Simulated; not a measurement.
# Na2B2F8, RPBE: a self-consistent calculation at fixed positions

Program: an electronic-structure code (development build), plane waves with its own PAW datasets. The cell is a known structure type with other elements put in, at an estimated volume, with no exact symmetry. It was generated, and needn't be a real material.

## Input

Lengths are in Å, energies in eV and positions fractional. Keys for the starting density, mixing and convergence are left out.

```yaml
crystal:
  lattice:
    - [3.43886484, 3.18018873, 0.01526344]
    - [3.43119551, -3.17181536, -0.0067336]
    - [-0.00847367, -0.02385746, -6.7523697]
  atoms:
    - { symbol: Na, position: [0.655643, 0.351146, 0.754825] }
    - { symbol: Na, position: [0.322024, 0.649559, 0.250579] }
    - { symbol: B, position: [0.178477, 0.846798, 0.755839] }
    - { symbol: B, position: [0.830338, 0.172437, 0.251337] }
    - { symbol: F, position: [0.261216, 0.713879, 0.914365] }
    - { symbol: F, position: [0.728277, 0.271091, 0.433709] }
    - { symbol: F, position: [0.720937, 0.292839, 0.085312] }
    - { symbol: F, position: [0.303373, 0.708546, 0.573248] }
    - { symbol: F, position: [0.193855, 0.097556, 0.761599] }
    - { symbol: F, position: [0.784997, 0.840658, 0.263738] }
    - { symbol: F, position: [0.146364, 0.168241, 0.262996] }
    - { symbol: F, position: [0.877275, 0.78467, 0.74403] }
kpoints:
  mp_grid: { grid: [4, 4, 3], shift: [0.0, 0.0, 0.5] }
magnetization:
  spin_polarized: false
scf:
  occupations: { method: cold, width: 0.1643 }
  lower_state_search: "off"
hamiltonian:
  pseudopotentials: { kind: paw }
  xc: rpbe
basis:
  ecutwfc: 420
```

## Result

- Free energy: -9786.7164 eV per cell, -815.5597 eV per atom (its zero depends on the PAW datasets)
- Energy extrapolated to zero smearing: -9786.7164 eV per cell
- Valence electrons: 80
- k-points at the start of the run: 26
- Spin: not polarised

Electrons near each atom are the smooth valence density's integral over a sphere (radii in Å: Na 1.40, B 1.15, F 0.96). The spheres may overlap, only waves up to 11 Å⁻¹ are summed, and the values aren't ionic charges.

| Atom | Electrons |
|---|---|
| Na 1 | 8.26 |
| Na 2 | 8.28 |
| B 3 | 7.60 |
| B 4 | 5.52 |
| F 5 | 6.96 |
| F 6 | 6.85 |
| F 7 | 6.88 |
| F 8 | 6.81 |
| F 9 | 7.03 |
| F 10 | 6.76 |
| F 11 | 6.80 |
| F 12 | 6.84 |

Long-wave Fourier components of the smooth valence density, as its integral over the cell times exp(-iG·r), in electrons:

| h k l | d, Å | Re | Im |
|---|---|---|---|
| 0 0 1 | 6.752 | -1.35 | 0.28 |
| 1 0 0 | 4.670 | 1.61 | -0.75 |
| 0 1 0 | 4.658 | 0.47 | 2.44 |
| 1 0 -1 | 3.853 | -3.07 | -1.30 |
| 0 1 1 | 3.841 | -5.32 | -0.47 |
| 1 0 1 | 3.828 | 4.52 | -0.65 |
| 0 1 -1 | 3.828 | 3.89 | -0.21 |
| 1 1 0 | 3.435 | 28.6 | -1.15 |
| 0 0 2 | 3.376 | -26.4 | 2.62 |
| 1 -1 0 | 3.176 | -6.93 | -3.18 |
| 1 1 -1 | 3.065 | -0.46 | -1.91 |
| 1 1 1 | 3.058 | 0.73 | 2.25 |
| 1 -1 -1 | 2.882 | -19.0 | -2.08 |
| 1 -1 1 | 2.866 | 17.7 | -3.23 |

This state isn't known to be the ground state.
